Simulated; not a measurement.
# Rh2Na2, r2SCAN with spin-orbit coupling: a self-consistent calculation at fixed positions

Program: an electronic-structure code (development build), plane waves with its own PAW datasets. The cell is a known structure type with other elements put in, at an estimated volume. It was generated, and needn't be a real material.

## Input

Lengths are in Å, energies in eV and positions fractional. Keys for the starting density, mixing and convergence are left out.

```yaml
crystal:
  lattice:
    - [0.0, 3.281668, 3.281668]
    - [3.281668, 0.0, 3.281668]
    - [3.281668, 3.281668, 0.0]
  atoms:
    - { symbol: Rh, position: [0.5, 0.5, 0.5], spin: 1, spin_axis: [0.70711, 0.70711, 0.0] }
    - { symbol: Rh, position: [0.75, 0.75, 0.75], spin: 1, spin_axis: [0.70711, 0.70711, 0.0] }
    - { symbol: Na, position: [0.0, 0.0, 0.0] }
    - { symbol: Na, position: [0.25, 0.25, 0.25] }
kpoints:
  mp_grid: { grid: [5, 5, 5], shift: [0.0, 0.0, 0.0] }
magnetization:
  noncollinear: true
  spin_orbit: true
scf:
  occupations: { method: fermi_dirac }
hamiltonian:
  pseudopotentials: { kind: paw_fr }
  xc: r2scan
basis:
  ecutwfc: 500
```

## Result

- Free energy: -15792.2813 eV per cell, -3948.0703 eV per atom (its zero depends on the PAW datasets)
- Energy extrapolated to zero smearing: -15792.2347 eV per cell
- Valence electrons: 52
- k-points at the start of the run: 27
- Spin: spinor wavefunctions
- Total spin moment of the cell: about (1.5, 1.5, 0.0) μB

Electrons near each atom are the smooth valence density's integral over a sphere (radii in Å: Rh 1.40, Na 1.40). The spheres may overlap, only waves up to 11 Å⁻¹ are summed, and the values aren't ionic charges. The spin moments are the program's own, under a smooth weight round each atom that overlaps its neighbours', so an atom can show some of a neighbour's spin and they needn't add up to the total.

| Atom | Electrons | Spin moment (x, y, z), μB |
|---|---|---|
| Rh 1 | 16.01 | 0.69, 0.69, 0.00 |
| Rh 2 | 16.01 | 0.69, 0.69, 0.00 |
| Na 3 | 8.48 | -0.01, -0.01, 0.00 |
| Na 4 | 8.48 | -0.01, -0.01, 0.00 |

Long-wave Fourier components of the smooth valence density, as its integral over the cell times exp(-iG·r), in electrons:

| h k l | d, Å | Re | Im |
|---|---|---|---|
| 0 0 1 | 3.789 | -5.37 | 5.37 |
| 0 1 0 | 3.789 | -5.37 | 5.37 |
| 1 0 0 | 3.789 | -5.37 | 5.37 |
| 1 1 1 | 3.789 | -5.37 | -5.37 |
| 0 1 -1 | 2.321 | 28.1 | 0.00 |
| 1 0 -1 | 2.321 | 28.1 | 0.00 |
| 1 1 2 | 2.321 | 28.1 | 0.00 |
| 1 2 1 | 2.321 | 28.1 | 0.00 |
| 1 -1 0 | 2.321 | 28.1 | 0.00 |
| 2 1 1 | 2.321 | 28.1 | 0.00 |
| 1 1 -1 | 1.979 | -1.25 | 1.25 |
| 1 2 0 | 1.979 | -1.25 | -1.25 |
| 2 1 0 | 1.979 | -1.25 | -1.25 |
| 2 2 1 | 1.979 | -1.25 | 1.25 |

This state isn't known to be the ground state.
